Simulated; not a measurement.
# Si2Nd, r2SCAN: a self-consistent calculation at fixed positions

Program: an electronic-structure code (development build), plane waves with its own PAW datasets. The cell is a known structure type with other elements put in, at an estimated volume. It was generated, and needn't be a real material.

## Input

Lengths are in Å, energies in eV and positions fractional. Keys for the starting density, mixing and convergence are left out.

```yaml
crystal:
  lattice:
    - [3.925667, 0.0, 0.0]
    - [-1.962833, 3.399729, 0.0]
    - [0.0, 0.0, 4.221366]
  atoms:
    - { symbol: Si, position: [0.3333, 0.6667, 0.5] }
    - { symbol: Si, position: [0.6666, 0.3333, 0.5] }
    - { symbol: Nd, position: [0.0, 0.0, 0.0] }
kpoints:
  mp_grid: { grid: [5, 5, 4], shift: [0.0, 0.0, 0.0] }
magnetization:
  spin_polarized: false
scf:
  occupations: { method: fermi_dirac }
  lower_state_search: standard
hamiltonian:
  pseudopotentials: { kind: paw }
  xc: r2scan
basis:
  ecutwfc: 500
```

## Result

- Free energy: -8622.6407 eV per cell, -2874.2136 eV per atom (its zero depends on the PAW datasets)
- Energy extrapolated to zero smearing: -8622.4889 eV per cell
- Valence electrons: 22
- k-points at the start of the run: 51 (the crystal's symmetry wasn't imposed)
- Spin: not polarised

Electrons near each atom are the smooth valence density's integral over a sphere (radii in Å: Si 1.40, Nd 1.40). The spheres may overlap, only waves up to 11 Å⁻¹ are summed, and the values aren't ionic charges.

| Atom | Electrons |
|---|---|
| Si 1 | 3.82 |
| Si 2 | 3.82 |
| Nd 3 | 11.62 |

Long-wave Fourier components of the smooth valence density, as the integral over the cell of the density times exp(-iG·r), in electrons:

| h k l | d, Å | Re | Im |
|---|---|---|---|
| 0 0 1 | 4.221 | 4.95 | 0.00 |
| 0 1 0 | 3.400 | 6.04 | 0.00 |
| 1 0 0 | 3.400 | 6.04 | 0.00 |
| 1 -1 0 | 3.400 | 6.04 | 0.00 |
| 0 1 1 | 2.648 | 6.14 | 0.00 |
| 0 1 -1 | 2.648 | 6.14 | 0.00 |
| 1 0 1 | 2.648 | 6.14 | 0.00 |
| 1 0 -1 | 2.648 | 6.14 | 0.00 |
| 1 -1 1 | 2.648 | 6.14 | 0.00 |
| 1 -1 -1 | 2.648 | 6.14 | 0.00 |
| 0 0 2 | 2.111 | 3.72 | 0.00 |
| 1 1 0 | 1.963 | 2.95 | 0.00 |
| 1 -2 0 | 1.963 | 2.95 | 0.00 |
| 2 -1 0 | 1.963 | 2.94 | 0.00 |

This state isn't known to be the ground state. Spin polarisation was switched off, and a magnetic state may lie much lower.
